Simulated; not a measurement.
# SnTl2As2Se6, a composed functional: a self-consistent calculation at fixed positions

Program: an electronic-structure code (development build), plane waves with its own PAW datasets. The cell is a known structure type with other elements put in, at an estimated volume, with no exact symmetry. It was generated, and needn't be a real material.

## Input

Lengths are in Å, energies in eV and positions fractional. Keys for the starting density, mixing and convergence are left out.

```yaml
crystal:
  lattice:
    - [6.8050829, 0.03204008, -0.01743939]
    - [-3.37479409, 5.85075485, 0.01592542]
    - [-0.01870268, 0.00892331, 7.32446865]
  atoms:
    - { symbol: Sn, position: [0.00059, 0.024803, 0.972023] }
    - { symbol: Tl, position: [0.362772, 0.677066, 0.408842] }
    - { symbol: Tl, position: [0.678111, 0.327301, 0.606134] }
    - { symbol: As, position: [0.347381, 0.645171, 0.910973] }
    - { symbol: As, position: [0.619793, 0.297217, 0.059212] }
    - { symbol: Se, position: [0.248756, 0.363452, 0.784914] }
    - { symbol: Se, position: [0.668383, 0.85176, 0.748705] }
    - { symbol: Se, position: [0.114511, 0.793653, 0.75122] }
    - { symbol: Se, position: [0.790767, 0.65081, 0.168641] }
    - { symbol: Se, position: [0.299385, 0.123599, 0.233014] }
    - { symbol: Se, position: [0.89481, 0.209216, 0.2083] }
kpoints:
  mp_grid: { grid: [3, 3, 3], shift: [0.0, 0.0, 0.5] }
magnetization:
  spin_polarized: false
scf:
  occupations: { method: gaussian, width: 0.0169 }
  lower_state_search: "off"
hamiltonian:
  pseudopotentials: { kind: paw }
  xc: { exchange: { rpw86: 0.66, slater: 0.34 }, correlation: pbe }
basis:
  ecutwfc: 420
```

## Result

- Free energy: -71084.5330 eV per cell, -6462.2303 eV per atom (its zero depends on the PAW datasets)
- Energy extrapolated to zero smearing: -71084.5330 eV per cell
- Valence electrons: 166
- k-points at the start of the run: 14
- Spin: not polarised

Electrons near each atom are the smooth valence density's integral over a sphere (radii in Å: Sn 1.40, Tl 1.40, As 1.40, Se 1.40). The spheres may overlap, only waves up to 11 Å⁻¹ are summed, and the values aren't ionic charges.

| Atom | Electrons |
|---|---|
| Sn 1 | 12.55 |
| Tl 2 | 11.13 |
| Tl 3 | 11.12 |
| As 4 | 14.83 |
| As 5 | 14.25 |
| Se 6 | 15.77 |
| Se 7 | 15.19 |
| Se 8 | 14.98 |
| Se 9 | 15.16 |
| Se 10 | 15.10 |
| Se 11 | 15.07 |

Long-wave Fourier components of the smooth valence density, as its integral over the cell times exp(-iG·r), in electrons:

| h k l | d, Å | Re | Im |
|---|---|---|---|
| 0 0 1 | 7.324 | 34.1 | 7.41 |
| 1 0 0 | 5.911 | -2.75 | -2.58 |
| 0 1 0 | 5.867 | -1.56 | -1.56 |
| 1 -1 0 | 5.862 | 11.6 | 2.60 |
| 1 0 -1 | 4.607 | -7.01 | 5.94 |
| 1 0 1 | 4.593 | 24.6 | -0.70 |
| 1 -1 -1 | 4.590 | 33.9 | -2.95 |
| 0 1 1 | 4.584 | -21.4 | -10.2 |
| 0 1 -1 | 4.573 | 28.9 | -1.96 |
| 1 -1 1 | 4.564 | -3.21 | 0.06 |
| 0 0 2 | 3.662 | -36.9 | -8.73 |
| 1 1 0 | 3.405 | 21.3 | 0.99 |
| 2 -1 0 | 3.402 | 18.2 | -7.57 |
| 1 -2 0 | 3.377 | 20.4 | -4.45 |

This state isn't known to be the ground state.
